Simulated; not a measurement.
# Pt2Os, PBE with spin-orbit coupling: a self-consistent calculation at fixed positions

Program: an electronic-structure code (development build), plane waves with its own PAW datasets. The cell is a known structure type with other elements put in, then strained and with its atoms displaced. It was generated, and needn't be a real material.

## Input

Lengths are in Å, energies in eV and positions fractional. Keys for the starting density, mixing and convergence are left out.

```yaml
crystal:
  lattice:
    - [-0.006078, 2.815987, 2.807467]
    - [2.801676, 0.000716, 2.800673]
    - [2.805202, 2.81272, -0.002811]
  atoms:
    - { symbol: Pt, position: [0.250881, 0.246124, 0.264253] }
    - { symbol: Pt, position: [0.763556, 0.743715, 0.74568] }
    - { symbol: Os, position: [0.996427, 0.990454, 0.997535] }
kpoints:
  mp_grid: { grid: [6, 6, 6], shift: [0.0, 0.0, 0.0] }
magnetization:
  noncollinear: true
  spin_orbit: true
scf:
  occupations: { method: cold, width: 0.0796 }
hamiltonian:
  pseudopotentials: { kind: paw_fr }
  xc: pbe
basis:
  ecutwfc: 420
```

## Result

- Free energy: -36525.0089 eV per cell, -12175.0030 eV per atom (its zero depends on the PAW datasets)
- Energy extrapolated to zero smearing: -36525.0091 eV per cell
- Valence electrons: 52
- k-points at the start of the run: 112
- Spin: spinor wavefunctions, with every site's spin moment under 0.01 μB

Electrons near each atom are the smooth valence density's integral over a sphere (radii in Å: Pt 1.40, Os 1.40). The spheres may overlap, only waves up to 11 Å⁻¹ are summed, and the values aren't ionic charges.

| Atom | Electrons |
|---|---|
| Pt 1 | 17.64 |
| Pt 2 | 17.63 |
| Os 3 | 15.86 |

Long-wave Fourier components of the smooth valence density, as its integral over the cell times exp(-iG·r), in electrons:

| h k l | d, Å | Re | Im |
|---|---|---|---|
| 1 0 0 | 3.249 | 10.7 | 0.18 |
| 0 0 1 | 3.244 | 8.41 | 0.19 |
| 1 1 1 | 3.240 | 10.3 | 0.93 |
| 0 1 0 | 3.239 | 9.55 | 0.58 |
| 1 0 1 | 2.814 | -11.8 | 1.89 |
| 0 1 1 | 2.807 | -11.8 | 0.63 |
| 1 1 0 | 2.805 | -11.8 | 0.98 |
| 2 1 1 | 1.988 | 17.5 | -0.52 |
| 1 -1 0 | 1.988 | 17.6 | -1.16 |
| 1 0 -1 | 1.988 | 17.5 | -0.14 |
| 1 1 2 | 1.986 | 17.5 | -0.38 |
| 0 1 -1 | 1.985 | 17.5 | 1.01 |
| 1 2 1 | 1.981 | 17.4 | 0.63 |
| 2 0 1 | 1.698 | 3.30 | 0.26 |

This state isn't known to be the ground state.
